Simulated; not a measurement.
# P4W2, PBE: a self-consistent calculation at fixed positions

Program: an electronic-structure code (development build), plane waves with its own PAW datasets. The cell is strained, with displaced atoms. It was generated, and needn't be a real material.

## Input

Lengths are in Å, energies in eV and positions fractional. Keys for the starting density, mixing and convergence are left out.

```yaml
crystal:
  lattice:
    - [-0.026445, 3.203313, 0.071776]
    - [4.183059, -1.637134, -0.069258]
    - [-0.53969, 1.459154, -6.443168]
  atoms:
    - { symbol: P, position: [0.153501, 0.225379, 0.988104] }
    - { symbol: P, position: [0.886414, 0.752573, 0.012837] }
    - { symbol: P, position: [0.566191, 0.799478, 0.635419] }
    - { symbol: P, position: [0.4047, 0.20221, 0.390415] }
    - { symbol: W, position: [0.80767, 0.352172, 0.695145] }
    - { symbol: W, position: [0.210871, 0.622, 0.300897] }
kpoints:
  mp_grid: { grid: [6, 4, 3], shift: [0.0, 0.5, 0.0] }
magnetization:
  spin_polarized: false
scf:
  occupations: { method: fermi_dirac }
  lower_state_search: "off"
hamiltonian:
  pseudopotentials: { kind: paw }
  xc: pbe
basis:
  ecutwfc: 420
```

## Result

- Free energy: -23793.5032 eV per cell, -3965.5839 eV per atom (its zero depends on the PAW datasets)
- Energy extrapolated to zero smearing: -23793.4715 eV per cell
- Valence electrons: 48
- k-points at the start of the run: 36
- Spin: not polarised

Electrons near each atom are the smooth valence density's integral over a sphere (radii in Å: P 1.39, W 1.40). The spheres may overlap, only waves up to 11 Å⁻¹ are summed, and the values aren't ionic charges.

| Atom | Electrons |
|---|---|
| P 1 | 5.11 |
| P 2 | 5.12 |
| P 3 | 5.00 |
| P 4 | 5.04 |
| W 5 | 12.84 |
| W 6 | 12.74 |

Long-wave Fourier components of the smooth valence density, as its integral over the cell times exp(-iG·r), in electrons:

| h k l | d, Å | Re | Im |
|---|---|---|---|
| 0 0 1 | 6.478 | -5.61 | 0.33 |
| 0 1 0 | 4.158 | -10.7 | -1.04 |
| 0 1 -1 | 3.623 | -6.48 | -0.43 |
| 0 1 1 | 3.388 | 12.2 | 1.84 |
| 0 0 2 | 3.239 | -8.43 | -0.36 |
| 1 -1 0 | 2.940 | -9.69 | 1.38 |
| 1 0 0 | 2.936 | 3.56 | -0.78 |
| 1 -1 1 | 2.920 | 9.43 | -1.78 |
| 1 0 1 | 2.850 | -10.7 | 0.35 |
| 0 1 -2 | 2.652 | 9.70 | 0.31 |
| 1 0 -1 | 2.527 | 12.9 | -0.47 |
| 1 -1 -1 | 2.486 | 1.81 | 0.03 |
| 0 1 2 | 2.469 | 3.23 | -0.21 |
| 1 -1 2 | 2.450 | 8.58 | -0.99 |

This state isn't known to be the ground state.
